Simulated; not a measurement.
# Cl2NO3Al, a composed functional: a self-consistent calculation at fixed positions

Program: an electronic-structure code (development build), plane waves with its own PAW datasets. The cell is a known structure type with other elements put in, then strained and with its atoms displaced. It was generated, and needn't be a real material.

## Input

Lengths are in Å, energies in eV and positions fractional. Keys for the starting density, mixing and convergence are left out.

```yaml
crystal:
  lattice:
    - [0.025127, 3.697973, -0.136038]
    - [3.565626, 0.025127, 0.186587]
    - [1.479828, 2.091611, -6.261671]
  atoms:
    - { symbol: Cl, position: [0.650633, 0.624439, 0.700638] }
    - { symbol: "N", position: [0.163046, 0.160971, 0.657985] }
    - { symbol: O, position: [0.520144, 0.973834, 0.975822] }
    - { symbol: O, position: [0.996404, 0.531681, 0.986266] }
    - { symbol: Al, position: [0.004738, 0.010589, 0.996146] }
    - { symbol: O, position: [0.820588, 0.813577, 0.33513] }
    - { symbol: Cl, position: [0.347002, 0.366786, 0.290813] }
kpoints:
  mp_grid: { grid: [4, 3, 2], shift: [0, 0, 0] }
magnetization:
  spin_polarized: false
scf:
  occupations: { method: fermi_dirac, width: 0.0361 }
hamiltonian:
  pseudopotentials: { kind: paw }
  xc:
    exchange: pbe
    correlation: pbe
    exx: { coeff: 0.134, omega: 0.316 }
basis:
  ecutwfc: 420
```

## Result

The hybrid ran on the mesh above. Its free energy and density were then corrected to a 5×5×3 mesh, by adding the change that a PBE run showed between the two meshes.

- Free energy: -4769.7037 eV per cell, -681.3862 eV per atom (its zero depends on the PAW datasets)
- Valence electrons: 40
- k-points at the start of the run: 14
- Spin: not polarised

Electrons near each atom are the smooth valence density's integral over a sphere (radii in Å: Cl 1.28, N 1.02, O 0.95, Al 1.40). The spheres may overlap, only waves up to 11 Å⁻¹ are summed, and the values aren't ionic charges.

| Atom | Electrons |
|---|---|
| Cl 1 | 5.83 |
| N 2 | 4.22 |
| O 3 | 5.63 |
| O 4 | 5.71 |
| Al 5 | 3.99 |
| O 6 | 5.32 |
| Cl 7 | 5.81 |

Long-wave Fourier components of the smooth valence density, as its integral over the cell times exp(-iG·r), in electrons:

| h k l | d, Å | Re | Im |
|---|---|---|---|
| 0 0 1 | 6.249 | 4.57 | 0.22 |
| 1 0 1 | 3.613 | -0.05 | -0.47 |
| 0 1 0 | 3.513 | -1.04 | 2.90 |
| 1 0 0 | 3.470 | 0.09 | 1.87 |
| 0 1 1 | 3.327 | 0.80 | 1.19 |
| 0 0 2 | 3.124 | -0.04 | 2.81 |
| 1 0 2 | 2.870 | -1.13 | -0.18 |
| 0 1 -1 | 2.852 | -1.29 | 0.72 |
| 1 0 -1 | 2.666 | -1.14 | 0.44 |
| 1 1 1 | 2.584 | 3.79 | 1.00 |
| 0 1 2 | 2.575 | -1.75 | 1.56 |
| 1 -1 0 | 2.534 | 3.89 | -0.06 |
| 1 -1 1 | 2.458 | -11.4 | -1.59 |
| 1 1 0 | 2.408 | -11.7 | 0.98 |

This state isn't known to be the ground state.
